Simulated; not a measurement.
# Cs2Tm2Cd2Te6, a composed functional: a self-consistent calculation at fixed positions

Program: an electronic-structure code (development build), plane waves with its own PAW datasets. The cell is strained, with displaced atoms. It was generated, and needn't be a real material.

## Input

Lengths are in Å, energies in eV and positions fractional. Keys for the starting density, mixing and convergence are left out.

```yaml
crystal:
  lattice:
    - [4.320672, 0.009489, -0.046819]
    - [2.142427, -8.279682, -0.161506]
    - [0.122861, -0.192009, -11.413174]
  atoms:
    - { symbol: Cs, position: [0.227092, 0.494347, 0.220436] }
    - { symbol: Cs, position: [0.764412, 0.552815, 0.768517] }
    - { symbol: Tm, position: [0.047695, 0.978013, 0.513131] }
    - { symbol: Tm, position: [0.96678, 0.003376, 0.001986] }
    - { symbol: Cd, position: [0.477793, 0.060073, 0.7496] }
    - { symbol: Cd, position: [0.575626, 0.893247, 0.252175] }
    - { symbol: Te, position: [0.378733, 0.255658, 0.528382] }
    - { symbol: Te, position: [0.641408, 0.714567, 0.065695] }
    - { symbol: Te, position: [0.650126, 0.739105, 0.457826] }
    - { symbol: Te, position: [0.331713, 0.275319, 0.962279] }
    - { symbol: Te, position: [0.064927, 0.906192, 0.749773] }
    - { symbol: Te, position: [0.965896, 0.082581, 0.269748] }
kpoints:
  mp_grid: { grid: [4, 2, 2], shift: [0.0, 0.0, 0.0] }
magnetization:
  spin_polarized: false
scf:
  occupations: { method: fermi_dirac }
  lower_state_search: "off"
hamiltonian:
  pseudopotentials: { kind: paw }
  xc:
    exchange: { pbe: { weight: 1.0, kappa: 0.762, mu: 0.2719 } }
    correlation: pbesol
basis:
  ecutwfc: 420
```

## Result

- Free energy: -96260.0679 eV per cell, -8021.6723 eV per atom (its zero depends on the PAW datasets)
- Energy extrapolated to zero smearing: -96259.6479 eV per cell
- Valence electrons: 200
- k-points at the start of the run: 12
- Spin: not polarised

Electrons near each atom are the smooth valence density's integral over a sphere (radii in Å: Cs 1.40, Tm 1.40, Cd 1.40, Te 1.40). The spheres may overlap, only waves up to 11 Å⁻¹ are summed, and the values aren't ionic charges.

| Atom | Electrons |
|---|---|
| Cs 1 | 6.74 |
| Cs 2 | 6.69 |
| Tm 3 | 20.97 |
| Tm 4 | 20.80 |
| Cd 5 | 18.97 |
| Cd 6 | 19.00 |
| Te 7 | 14.11 |
| Te 8 | 14.26 |
| Te 9 | 14.25 |
| Te 10 | 14.17 |
| Te 11 | 14.49 |
| Te 12 | 14.30 |

Long-wave Fourier components of the smooth valence density, as its integral over the cell times exp(-iG·r), in electrons:

| h k l | d, Å | Re | Im |
|---|---|---|---|
| 0 0 1 | 11.406 | -0.65 | -2.14 |
| 0 1 0 | 8.281 | 78.2 | 10.1 |
| 0 1 1 | 6.811 | 8.33 | 1.84 |
| 0 1 -1 | 6.597 | -22.7 | -7.84 |
| 0 0 2 | 5.703 | 12.0 | -2.65 |
| 0 1 2 | 4.772 | -1.37 | -7.24 |
| 0 1 -2 | 4.625 | -11.7 | -9.11 |
| 1 0 0 | 4.185 | 0.21 | 1.59 |
| 1 1 0 | 4.175 | -8.61 | -0.64 |
| 0 2 0 | 4.140 | 24.6 | 4.75 |
| 1 1 1 | 3.958 | -12.9 | 6.86 |
| 1 0 1 | 3.945 | 19.6 | 6.26 |
| 0 2 1 | 3.934 | 7.82 | 3.99 |
| 1 0 -1 | 3.913 | -15.6 | 4.87 |

This state isn't known to be the ground state.
